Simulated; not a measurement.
# Ca2Sn2Si2O10, PBE: a self-consistent calculation at fixed positions

Program: an electronic-structure code (development build), plane waves with its own PAW datasets. The cell is strained, with displaced atoms. It was generated, and needn't be a real material.

## Input

Lengths are in Å, energies in eV and positions fractional. Keys for the starting density, mixing and convergence are left out.

```yaml
crystal:
  lattice:
    - [-7.263292, -0.006261, 0.081437]
    - [-1.38032, -4.584547, 3.154874]
    - [-1.372551, 4.49955, 3.034915]
  atoms:
    - { symbol: Ca, position: [0.763646, 0.794484, 0.149428] }
    - { symbol: Ca, position: [0.2517, 0.166452, 0.822882] }
    - { symbol: Sn, position: [0.458266, 0.524926, 0.536528] }
    - { symbol: Sn, position: [0.992202, 0.515871, 0.513924] }
    - { symbol: Si, position: [0.269956, 0.834525, 0.158992] }
    - { symbol: Si, position: [0.702719, 0.236555, 0.843627] }
    - { symbol: O, position: [0.262133, 0.398614, 0.555363] }
    - { symbol: O, position: [0.775535, 0.548811, 0.394237] }
    - { symbol: O, position: [0.102404, 0.094757, 0.184562] }
    - { symbol: O, position: [0.406451, 0.764929, 0.883562] }
    - { symbol: O, position: [0.909582, 0.888378, 0.744324] }
    - { symbol: O, position: [0.531949, 0.279279, 0.154788] }
    - { symbol: O, position: [0.653404, 0.189334, 0.578202] }
    - { symbol: O, position: [0.884967, 0.414698, 0.783593] }
    - { symbol: O, position: [0.340569, 0.847314, 0.435313] }
    - { symbol: O, position: [0.102179, 0.6334, 0.186156] }
kpoints:
  mp_grid: { grid: [3, 4, 4], shift: [0.0, 0.0, 0.0] }
magnetization:
  spin_polarized: false
scf:
  occupations: { method: fermi_dirac }
  lower_state_search: "off"
hamiltonian:
  pseudopotentials: { kind: paw }
  xc: pbe
basis:
  ecutwfc: 420
```

## Result

- Free energy: -22635.6718 eV per cell, -1414.7295 eV per atom (its zero depends on the PAW datasets)
- Energy extrapolated to zero smearing: -22635.6718 eV per cell
- Valence electrons: 116
- k-points at the start of the run: 26
- Spin: not polarised

Electrons near each atom are the smooth valence density's integral over a sphere (radii in Å: Ca 1.40, Sn 1.40, Si 1.40, O 0.95). The spheres may overlap, only waves up to 11 Å⁻¹ are summed, and the values aren't ionic charges.

| Atom | Electrons |
|---|---|
| Ca 1 | 8.52 |
| Ca 2 | 8.61 |
| Sn 3 | 13.23 |
| Sn 4 | 13.26 |
| Si 5 | 6.86 |
| Si 6 | 5.14 |
| O 7 | 5.95 |
| O 8 | 5.78 |
| O 9 | 5.82 |
| O 10 | 6.03 |
| O 11 | 5.69 |
| O 12 | 5.71 |
| O 13 | 5.83 |
| O 14 | 5.84 |
| O 15 | 5.79 |
| O 16 | 5.69 |

Long-wave Fourier components of the smooth valence density, as its integral over the cell times exp(-iG·r), in electrons:

| h k l | d, Å | Re | Im |
|---|---|---|---|
| 1 0 0 | 6.603 | 2.21 | -4.85 |
| 0 1 0 | 5.160 | -19.1 | 2.88 |
| 0 0 1 | 5.034 | -18.2 | 2.78 |
| 1 1 0 | 4.981 | -4.45 | -0.02 |
| 1 0 1 | 4.904 | 3.81 | -0.68 |
| 0 1 -1 | 4.541 | 14.1 | 2.15 |
| 1 -1 1 | 3.758 | 0.06 | -3.23 |
| 1 1 -1 | 3.725 | -3.52 | -4.50 |
| 1 -1 0 | 3.521 | -0.17 | -6.94 |
| 1 0 -1 | 3.467 | 0.69 | 1.47 |
| 1 1 1 | 3.381 | 0.59 | -2.05 |
| 2 1 0 | 3.353 | -30.6 | -5.07 |
| 2 0 1 | 3.341 | -24.0 | -6.19 |
| 2 0 0 | 3.302 | 0.32 | 10.6 |

This state isn't known to be the ground state.
